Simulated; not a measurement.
# Na2Gd2S4, r2SCAN +U: a self-consistent calculation at fixed positions

Program: an electronic-structure code (development build), plane waves with its own PAW datasets. The cell matches entry 4004089 of the Crystallography Open Database, at 0.985 times its volume per atom.

## Input

Lengths are in Å, energies in eV and positions fractional. Keys for the starting density, mixing and convergence are left out.

```yaml
crystal:
  lattice:
    - [1.99648856, -1.15268129, 13.21142286]
    - [-1.99648856, 1.15267134, 6.60571143]
    - [1.99648856, 3.45802397, 0.0]
  atoms:
    - { symbol: Na, position: [0.0, 0.0, 0.0] }
    - { symbol: Na, position: [0.5, 0.0, 0.5] }
    - { symbol: Gd, position: [0.0, 0.5, 0.5] }
    - { symbol: Gd, position: [0.5, 0.5, 0.0] }
    - { symbol: S, position: [0.24472, 0.24472, 0.0] }
    - { symbol: S, position: [0.74472, 0.24472, 0.5] }
    - { symbol: S, position: [0.25528, 0.75528, 0.5] }
    - { symbol: S, position: [0.75528, 0.75528, 0.0] }
kpoints:
  mp_grid: { grid: [3, 5, 5], shift: [0.5, 0.5, 0.0] }
magnetization:
  spin_polarized: true
scf:
  occupations: { method: fermi_dirac, width: 0.0898 }
hamiltonian:
  pseudopotentials: { kind: paw }
  xc: r2scan
  hubbard:
    projectors: all-electron-ortho-atomic
    sites: [{ species: Gd, l: f, u_eff: 5.37 }]
basis:
  ecutwfc: 500
```

## Result

- Free energy: -25309.4068 eV per cell, -3163.6758 eV per atom (its zero depends on the PAW datasets)
- Energy extrapolated to zero smearing: -25309.4068 eV per cell
- Valence electrons: 78
- k-points at the start of the run: 38 (the crystal's symmetry wasn't imposed)
- Spin: collinear
- Total spin moment of the cell: about 0.0 μB

Electrons near each atom are the smooth valence density's integral over a sphere (radii in Å: Na 1.40, Gd 1.40, S 1.32). The spheres may overlap, only waves up to 11 Å⁻¹ are summed, and the values aren't ionic charges. The spin moments are the program's own, from other spheres that don't overlap.

| Atom | Electrons | Spin moment, μB |
|---|---|---|
| Na 1 | 8.27 | 0.00 |
| Na 2 | 8.27 | 0.00 |
| Gd 3 | 15.63 | -7.01 |
| Gd 4 | 15.63 | 7.01 |
| S 5 | 5.43 | 0.02 |
| S 6 | 5.43 | -0.02 |
| S 7 | 5.43 | -0.02 |
| S 8 | 5.43 | 0.02 |

Long-wave Fourier components of the smooth valence density, as its integral over the cell times exp(-iG·r), in electrons:

| h k l | d, Å | Re | Im |
|---|---|---|---|
| 2 1 0 | 6.606 | -16.7 | 0.00 |
| 1 0 -1 | 3.406 | -8.40 | 0.00 |
| 0 1 0 | 3.406 | -8.40 | 0.00 |
| 1 0 1 | 3.406 | -8.40 | 0.00 |
| 4 2 0 | 3.303 | 23.9 | 0.00 |
| 1 1 1 | 3.265 | 23.5 | 0.00 |
| 1 1 -1 | 3.265 | 23.5 | 0.00 |
| 2 0 0 | 3.265 | 23.5 | 0.00 |
| 3 1 -1 | 2.836 | 42.4 | 0.00 |
| 2 2 0 | 2.836 | 42.4 | 0.00 |
| 3 1 1 | 2.836 | 42.4 | 0.00 |
| 3 2 1 | 2.606 | -4.21 | 0.00 |
| 3 2 -1 | 2.606 | -4.21 | 0.00 |
| 4 1 0 | 2.606 | -4.21 | 0.00 |

This state isn't known to be the ground state.
